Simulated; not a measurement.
# Er2As2, LDA: a self-consistent calculation at fixed positions

Program: an electronic-structure code (development build), plane waves with its own PAW datasets. The cell matches entry 9008627 of the Crystallography Open Database, at 0.995 times its volume per atom.

## Input

Lengths are in Å, energies in eV and positions fractional. Keys for the starting density, mixing and convergence are left out.

```yaml
crystal:
  lattice:
    - [2.861438, 2.861438, 5.722876]
    - [-2.861438, 2.861438, 0.0]
    - [2.861438, 2.861438, 0.0]
  atoms:
    - { symbol: Er, position: [0.0, 0.0, 0.0], spin: -3.0 }
    - { symbol: Er, position: [0.5, 0.5, 0.0], spin: 3.0 }
    - { symbol: As, position: [0.0, 0.5, 0.5] }
    - { symbol: As, position: [0.5, 0.0, 0.5] }
kpoints:
  mp_grid: { grid: [3, 5, 5], shift: [0.5, 0.5, 0.0] }
magnetization:
  spin_polarized: true
scf:
  occupations: { method: fermi_dirac, width: 0.0151 }
hamiltonian:
  pseudopotentials: { kind: paw }
  xc: lda
basis:
  ecutwfc: 420
```

## Result

- Free energy: -33277.8048 eV per cell, -8319.4512 eV per atom (its zero depends on the PAW datasets)
- Energy extrapolated to zero smearing: -33277.7981 eV per cell
- Valence electrons: 74
- k-points at the start of the run: 38 (the crystal's symmetry wasn't imposed)
- Spin: collinear
- Total spin moment of the cell: about 0.0 μB

Electrons near each atom are the smooth valence density's integral over a sphere (radii in Å: Er 1.40, As 1.40). The spheres may overlap, only waves up to 11 Å⁻¹ are summed, and the values aren't ionic charges. The spin moments are the program's own, from other spheres that don't overlap.

| Atom | Electrons | Spin moment, μB |
|---|---|---|
| Er 1 | 19.96 | -2.61 |
| Er 2 | 19.96 | 2.61 |
| As 3 | 14.24 | -0.01 |
| As 4 | 14.24 | 0.01 |

Long-wave Fourier components of the smooth valence density, as its integral over the cell times exp(-iG·r), in electrons:

| h k l | d, Å | Re | Im |
|---|---|---|---|
| 0 0 1 | 3.304 | 9.15 | 0.00 |
| 1 1 0 | 3.304 | 9.17 | 0.00 |
| 1 -1 0 | 3.304 | 9.16 | 0.00 |
| 2 0 1 | 3.304 | 9.16 | 0.00 |
| 1 1 1 | 2.861 | 47.6 | 0.00 |
| 1 -1 1 | 2.861 | 47.6 | 0.00 |
| 2 0 0 | 2.861 | 47.6 | 0.00 |
| 3 1 1 | 2.023 | 35.1 | 0.00 |
| 3 -1 1 | 2.023 | 35.1 | 0.00 |
| 0 2 0 | 2.023 | 35.0 | 0.00 |
| 1 1 -1 | 2.023 | 35.1 | 0.00 |
| 1 -1 -1 | 2.023 | 35.1 | 0.00 |
| 2 0 2 | 2.023 | 35.1 | 0.00 |
| 0 2 1 | 1.726 | 4.78 | 0.00 |

This state isn't known to be the ground state. An open f shell has many self-consistent states, and a run often ends in a higher one.
